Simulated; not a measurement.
# Cu2Cr4S8, a composed functional: a self-consistent calculation at fixed positions

Program: an electronic-structure code (development build), plane waves with its own PAW datasets. The cell matches entry 9014559 of the Crystallography Open Database, at 0.994 times its volume per atom.

## Input

Lengths are in Å, energies in eV and positions fractional. Keys for the starting density, mixing and convergence are left out.

```yaml
crystal:
  lattice:
    - [0.0, 4.89932722, 4.89932722]
    - [4.89932722, 0.0, 4.89932722]
    - [4.89932722, 4.89932722, 0.0]
  atoms:
    - { symbol: Cu, position: [0.0, 0.0, 0.0] }
    - { symbol: Cu, position: [0.25, 0.25, 0.25] }
    - { symbol: Cr, position: [0.625, 0.625, 0.625] }
    - { symbol: Cr, position: [0.125, 0.625, 0.625] }
    - { symbol: Cr, position: [0.625, 0.625, 0.125] }
    - { symbol: Cr, position: [0.625, 0.125, 0.625] }
    - { symbol: S, position: [0.385, 0.385, 0.385] }
    - { symbol: S, position: [0.405, 0.865, 0.865] }
    - { symbol: S, position: [0.385, 0.385, 0.845] }
    - { symbol: S, position: [0.865, 0.405, 0.865] }
    - { symbol: S, position: [0.845, 0.385, 0.385] }
    - { symbol: S, position: [0.865, 0.865, 0.865] }
    - { symbol: S, position: [0.385, 0.845, 0.385] }
    - { symbol: S, position: [0.865, 0.865, 0.405] }
kpoints:
  mp_grid: { grid: [3, 3, 3], shift: [0.0, 0.0, 0.0] }
magnetization:
  spin_polarized: false
scf:
  occupations: { method: cold, width: 0.035 }
  lower_state_search: "off"
hamiltonian:
  pseudopotentials: { kind: paw }
  xc:
    exchange: { pbe: { weight: 1.0, kappa: 1.142, mu: 0.2333 } }
    correlation: pbesol
basis:
  ecutwfc: 420
```

## Result

- Free energy: -34119.1419 eV per cell, -2437.0816 eV per atom (its zero depends on the PAW datasets)
- Energy extrapolated to zero smearing: -34119.1376 eV per cell
- Valence electrons: 142
- k-points at the start of the run: 4
- Spin: not polarised

Electrons near each atom are the smooth valence density's integral over a sphere (radii in Å: Cu 1.40, Cr 1.40, S 1.32). The spheres may overlap, only waves up to 11 Å⁻¹ are summed, and the values aren't ionic charges.

| Atom | Electrons |
|---|---|
| Cu 1 | 18.69 |
| Cu 2 | 18.69 |
| Cr 3 | 13.62 |
| Cr 4 | 13.62 |
| Cr 5 | 13.62 |
| Cr 6 | 13.62 |
| S 7 | 5.49 |
| S 8 | 5.49 |
| S 9 | 5.49 |
| S 10 | 5.49 |
| S 11 | 5.49 |
| S 12 | 5.49 |
| S 13 | 5.49 |
| S 14 | 5.49 |

Long-wave Fourier components of the smooth valence density, as its integral over the cell times exp(-iG·r), in electrons:

| h k l | d, Å | Re | Im |
|---|---|---|---|
| 0 0 1 | 5.657 | -2.42 | 2.42 |
| 0 1 0 | 5.657 | -2.42 | 2.42 |
| 1 0 0 | 5.657 | -2.42 | 2.42 |
| 1 1 1 | 5.657 | -2.42 | -2.42 |
| 0 1 -1 | 3.464 | 31.1 | 0.00 |
| 1 0 -1 | 3.464 | 31.1 | 0.00 |
| 1 1 2 | 3.464 | 31.1 | 0.00 |
| 1 2 1 | 3.464 | 31.1 | 0.00 |
| 1 -1 0 | 3.464 | 31.1 | 0.00 |
| 2 1 1 | 3.464 | 31.1 | 0.00 |
| 0 1 2 | 2.954 | 27.1 | 27.1 |
| 0 2 1 | 2.954 | 27.1 | 27.1 |
| 1 0 2 | 2.954 | 27.1 | 27.1 |
| 1 1 -1 | 2.954 | 27.1 | -27.1 |

This state isn't known to be the ground state.
